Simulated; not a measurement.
# P2Cs2H4O8, a composed functional: a self-consistent calculation at fixed positions

Program: an electronic-structure code (development build), plane waves with its own PAW datasets. The cell is a known structure type with other elements put in, at an estimated volume, with no exact symmetry. It was generated, and needn't be a real material.

## Input

Lengths are in Å, energies in eV and positions fractional. Keys for the starting density, mixing and convergence are left out.

```yaml
crystal:
  lattice:
    - [6.19048496, 0.01117251, 4.32873388]
    - [0.00800624, 6.21441955, 0.00437577]
    - [-1.68947886, 0.00117189, 4.46576638]
  atoms:
    - { symbol: P, position: [0.242565, 0.759507, 0.273922] }
    - { symbol: P, position: [0.751831, 0.262284, 0.703551] }
    - { symbol: Cs, position: [0.252261, 0.229844, 0.782344] }
    - { symbol: Cs, position: [0.733735, 0.748921, 0.214472] }
    - { symbol: H, position: [0.418745, 0.751063, 0.771837] }
    - { symbol: H, position: [0.583473, 0.224611, 0.201869] }
    - { symbol: O, position: [0.403079, 0.750651, 0.995227] }
    - { symbol: O, position: [0.594688, 0.246801, 0.02817] }
    - { symbol: O, position: [0.335852, 0.743343, 0.536021] }
    - { symbol: O, position: [0.663147, 0.251894, 0.465291] }
    - { symbol: H, position: [0.99502, 0.490699, 0.477965] }
    - { symbol: H, position: [0.005968, 0.001643, 0.506755] }
    - { symbol: O, position: [0.135622, 0.535844, 0.27296] }
    - { symbol: O, position: [0.872774, 0.057741, 0.698889] }
    - { symbol: O, position: [0.859874, 0.457167, 0.739952] }
    - { symbol: O, position: [0.129839, 0.951646, 0.296295] }
kpoints:
  mp_grid: { grid: [3, 3, 4], shift: [0.5, 0.5, 0.0] }
magnetization:
  spin_polarized: false
scf:
  occupations: { method: cold, width: 0.0204 }
  lower_state_search: "off"
hamiltonian:
  pseudopotentials: { kind: paw }
  xc: { exchange: { b88: 0.68, slater: 0.32 }, correlation: pbesol }
basis:
  ecutwfc: 420
```

## Result

- Free energy: -17313.5558 eV per cell, -1082.0972 eV per atom (its zero depends on the PAW datasets)
- Energy extrapolated to zero smearing: -17313.5558 eV per cell
- Valence electrons: 80
- k-points at the start of the run: 19
- Spin: not polarised

Electrons near each atom are the smooth valence density's integral over a sphere (radii in Å: P 1.39, Cs 1.40, H 0.66, O 0.95). The spheres may overlap, only waves up to 11 Å⁻¹ are summed, and the values aren't ionic charges.

| Atom | Electrons |
|---|---|
| P 1 | 9.53 |
| P 2 | 9.62 |
| Cs 3 | 6.70 |
| Cs 4 | 6.71 |
| H 5 | 0.89 |
| H 6 | 1.52 |
| O 7 | 5.99 |
| O 8 | 6.07 |
| O 9 | 5.85 |
| O 10 | 5.96 |
| H 11 | 0.60 |
| H 12 | 0.75 |
| O 13 | 5.82 |
| O 14 | 5.91 |
| O 15 | 5.91 |
| O 16 | 6.02 |

Long-wave Fourier components of the smooth valence density, as its integral over the cell times exp(-iG·r), in electrons:

| h k l | d, Å | Re | Im |
|---|---|---|---|
| 1 0 0 | 7.322 | -0.47 | -0.05 |
| 0 1 0 | 6.214 | 0.39 | -0.59 |
| 1 1 0 | 4.745 | 15.8 | -1.78 |
| 1 -1 0 | 4.731 | -15.4 | -0.40 |
| 0 0 1 | 4.628 | -4.21 | -0.84 |
| 1 0 1 | 4.436 | -15.3 | 0.84 |
| 0 1 -1 | 3.712 | -15.2 | 0.26 |
| 0 1 1 | 3.711 | 12.6 | 0.58 |
| 2 0 0 | 3.661 | -14.1 | -0.88 |
| 1 1 1 | 3.613 | -0.19 | -0.20 |
| 1 -1 1 | 3.608 | -0.31 | -0.17 |
| 1 0 -1 | 3.538 | 0.16 | -0.84 |
| 2 0 1 | 3.292 | -16.6 | -0.36 |
| 2 1 0 | 3.158 | -10.7 | -0.42 |

This state isn't known to be the ground state.
